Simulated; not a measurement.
# TeCd, a composed functional: a self-consistent calculation at fixed positions

Program: an electronic-structure code (development build), plane waves with its own PAW datasets. The cell matches entry 1540817 of the Crystallography Open Database, at 1.044 times its volume per atom.

## Input

Lengths are in Å, energies in eV and positions fractional. Keys for the starting density, mixing and convergence are left out.

```yaml
crystal:
  lattice:
    - [0.0, 3.1850894, 3.1850894]
    - [3.1850894, 0.0, 3.1850894]
    - [3.1850894, 3.1850894, 0.0]
  atoms:
    - { symbol: Te, position: [0.25, 0.25, 0.25] }
    - { symbol: Cd, position: [0.0, 0.0, 0.0] }
kpoints:
  mp_grid: { grid: [5, 5, 5], shift: [0.0, 0.0, 0.0] }
magnetization:
  spin_polarized: false
scf:
  occupations: { method: gaussian, width: 0.2391 }
  lower_state_search: "off"
hamiltonian:
  pseudopotentials: { kind: paw }
  xc: { exchange: { pbe: 0.2, slater: 0.8 }, correlation: pbe }
basis:
  ecutwfc: 420
```

## Result

- Free energy: -14912.4416 eV per cell, -7456.2208 eV per atom (its zero depends on the PAW datasets)
- Energy extrapolated to zero smearing: -14912.4414 eV per cell
- Valence electrons: 36
- k-points at the start of the run: 10
- Spin: not polarised

Electrons near each atom are the smooth valence density's integral over a sphere (radii in Å: Te 1.40, Cd 1.40). The spheres may overlap, only waves up to 11 Å⁻¹ are summed, and the values aren't ionic charges.

| Atom | Electrons |
|---|---|
| Te 1 | 14.19 |
| Cd 2 | 18.80 |

Long-wave Fourier components of the smooth valence density, as its integral over the cell times exp(-iG·r), in electrons:

| h k l | d, Å | Re | Im |
|---|---|---|---|
| 0 0 1 | 3.678 | 15.1 | -11.0 |
| 0 1 0 | 3.678 | 15.1 | -11.0 |
| 1 0 0 | 3.678 | 15.1 | -11.0 |
| 1 1 1 | 3.678 | 15.1 | 11.0 |
| 0 1 1 | 3.185 | 4.08 | 0.00 |
| 1 0 1 | 3.185 | 4.08 | 0.00 |
| 1 1 0 | 3.185 | 4.08 | 0.00 |
| 0 1 -1 | 2.252 | 17.5 | 0.00 |
| 1 0 -1 | 2.252 | 17.5 | 0.00 |
| 1 1 2 | 2.252 | 17.5 | 0.00 |
| 1 2 1 | 2.252 | 17.5 | 0.00 |
| 1 -1 0 | 2.252 | 17.5 | 0.00 |
| 2 1 1 | 2.252 | 17.5 | 0.00 |
| 0 1 2 | 1.921 | 8.72 | 5.61 |

This state isn't known to be the ground state.
